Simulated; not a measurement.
# Li8Mn4Si4O16, r2SCAN: a self-consistent calculation at fixed positions

Program: an electronic-structure code (development build), plane waves with its own PAW datasets. The cell is a slab in vacuum. It was generated, and needn't be a real material.

## Input

Lengths are in Å, energies in eV and positions fractional. Keys for the starting density, mixing and convergence are left out.

```yaml
crystal:
  lattice:
    - [5.33452, 0.0, 0.0]
    - [0.102358, -8.678276, 0.0]
    - [0.0, 0.0, 24.260571]
  atoms:
    - { symbol: Li, position: [0.988985, 0.459506, 0.44869189], spin: 0.0 }
    - { symbol: Li, position: [0.979045, 0.029998, 0.60776766], spin: 0.0 }
    - { symbol: Li, position: [0.493067, 0.607054, 0.39042309], spin: 0.0 }
    - { symbol: Li, position: [0.480723, 0.175274, 0.55375539], spin: 0.0 }
    - { symbol: Li, position: [0.986241, 0.178311, 0.36565735], spin: 0.0 }
    - { symbol: Li, position: [0.98114, 0.743333, 0.52726718], spin: 0.0 }
    - { symbol: Li, position: [0.486609, 0.88848, 0.47309106], spin: 0.0 }
    - { symbol: Li, position: [0.473605, 0.458517, 0.63479531], spin: 0.0 }
    - { symbol: Mn, position: [0.984289, 0.10527, 0.48610919], spin: -4.5 }
    - { symbol: Mn, position: [0.965257, 0.668156, 0.64963727], spin: 4.5 }
    - { symbol: Mn, position: [0.500224, 0.965536, 0.35036274], spin: 4.5 }
    - { symbol: Mn, position: [0.483466, 0.531945, 0.51300216], spin: 4.5 }
    - { symbol: Si, position: [0.981241, 0.81502, 0.40788936], spin: 0.0 }
    - { symbol: Si, position: [0.969985, 0.387142, 0.57049476], spin: 0.0 }
    - { symbol: Si, position: [0.482512, 0.253798, 0.42930321], spin: 0.0 }
    - { symbol: Si, position: [0.464696, 0.82498, 0.59164618], spin: 0.0 }
    - { symbol: O, position: [0.15145, 0.251844, 0.43007106], spin: 0.0 }
    - { symbol: O, position: [0.140384, 0.826811, 0.59116991], spin: 0.0 }
    - { symbol: O, position: [0.646226, 0.811467, 0.40924248], spin: 0.0 }
    - { symbol: O, position: [0.63322, 0.37986, 0.5704538], spin: 0.0 }
    - { symbol: O, position: [0.570732, 0.127911, 0.47796896], spin: 0.0 }
    - { symbol: O, position: [0.556981, 0.689877, 0.64006755], spin: 0.0 }
    - { symbol: O, position: [0.078199, 0.939542, 0.3603386], spin: 0.0 }
    - { symbol: O, position: [0.059488, 0.507633, 0.52282667], spin: 0.0 }
    - { symbol: O, position: [0.089472, 0.631442, 0.39514964], spin: 0.0 }
    - { symbol: O, position: [0.077666, 0.201642, 0.55789389], spin: 0.0 }
    - { symbol: O, position: [0.585896, 0.432348, 0.44057873], spin: 0.0 }
    - { symbol: O, position: [0.57222, 0.003939, 0.60452545], spin: 0.0 }
    - { symbol: O, position: [0.085682, 0.872811, 0.4642774], spin: 0.0 }
    - { symbol: O, position: [0.078424, 0.441606, 0.62778048], spin: 0.0 }
    - { symbol: O, position: [0.602178, 0.193542, 0.37393227], spin: 0.0 }
    - { symbol: O, position: [0.582269, 0.763934, 0.53448057], spin: 0.0 }
kpoints:
  mp_grid: { grid: [4, 2, 1], shift: [0.5, 0.5, 0.0] }
magnetization:
  spin_polarized: true
scf:
  occupations: { method: fermi_dirac }
hamiltonian:
  pseudopotentials: { kind: paw }
  xc: r2scan
efield:
  axis: 3
  dipole_correction: true
  amplitude: -0.154
basis:
  ecutwfc: 500
```

## Result

- Free energy: -28941.7343 eV per cell, -904.4292 eV per atom (its zero depends on the PAW datasets)
- Energy extrapolated to zero smearing: -28941.7325 eV per cell
- Valence electrons: 196
- k-points at the start of the run: 4
- Spin: collinear
- Total spin moment of the cell: about 10.0 μB

Electrons near each atom are the smooth valence density's integral over a sphere (radii in Å: Li 1.40, Mn 1.40, Si 1.40, O 0.95). The spheres may overlap, only waves up to 11 Å⁻¹ are summed, and the values aren't ionic charges. The spin moments are the program's own, from other spheres that don't overlap.

| Atom | Electrons | Spin moment, μB |
|---|---|---|
| Li 1 | 3.37 | 0.00 |
| Li 2 | 2.96 | 0.00 |
| Li 3 | 2.93 | 0.00 |
| Li 4 | 3.39 | 0.00 |
| Li 5 | 3.07 | 0.00 |
| Li 6 | 3.38 | 0.00 |
| Li 7 | 3.50 | 0.00 |
| Li 8 | 3.08 | 0.00 |
| Mn 9 | 14.15 | -3.98 |
| Mn 10 | 13.77 | 4.13 |
| Mn 11 | 13.78 | 4.12 |
| Mn 12 | 14.08 | 4.04 |
| Si 13 | 6.53 | 0.00 |
| Si 14 | 6.50 | 0.00 |
| Si 15 | 6.66 | 0.00 |
| Si 16 | 6.33 | 0.00 |
| O 17 | 5.79 | -0.05 |
| O 18 | 5.78 | 0.03 |
| O 19 | 5.77 | 0.04 |
| O 20 | 5.78 | 0.05 |
| O 21 | 5.82 | -0.03 |
| O 22 | 5.74 | 0.03 |
| O 23 | 5.76 | 0.03 |
| O 24 | 5.84 | 0.03 |
| O 25 | 5.73 | 0.00 |
| O 26 | 5.81 | -0.04 |
| O 27 | 5.84 | 0.04 |
| O 28 | 5.75 | 0.00 |
| O 29 | 5.91 | -0.02 |
| O 30 | 5.86 | 0.04 |
| O 31 | 5.86 | 0.03 |
| O 32 | 5.87 | 0.03 |

Long-wave Fourier components of the smooth valence density, as its integral over the cell times exp(-iG·r), in electrons:

| h k l | d, Å | Re | Im |
|---|---|---|---|
| 0 0 1 | 24.261 | -162 | -0.02 |
| 0 0 2 | 12.130 | 82.0 | 0.17 |
| 0 1 0 | 8.678 | 5.60 | 12.4 |
| 0 1 1 | 8.171 | -13.2 | -29.5 |
| 0 1 -1 | 8.171 | 8.57 | 19.9 |
| 0 0 3 | 8.087 | -4.81 | -0.42 |
| 0 1 2 | 7.058 | 8.39 | 18.3 |
| 0 1 -2 | 7.058 | -18.0 | -41.4 |
| 0 0 4 | 6.065 | -29.8 | 0.54 |
| 0 1 3 | 5.916 | 4.04 | 9.79 |
| 0 1 -3 | 5.916 | 15.7 | 35.9 |
| 1 0 0 | 5.334 | -0.52 | 2.34 |
| 1 0 1 | 5.210 | -1.56 | 11.1 |
| 1 0 -1 | 5.210 | 2.29 | -13.9 |

This state isn't known to be the ground state.
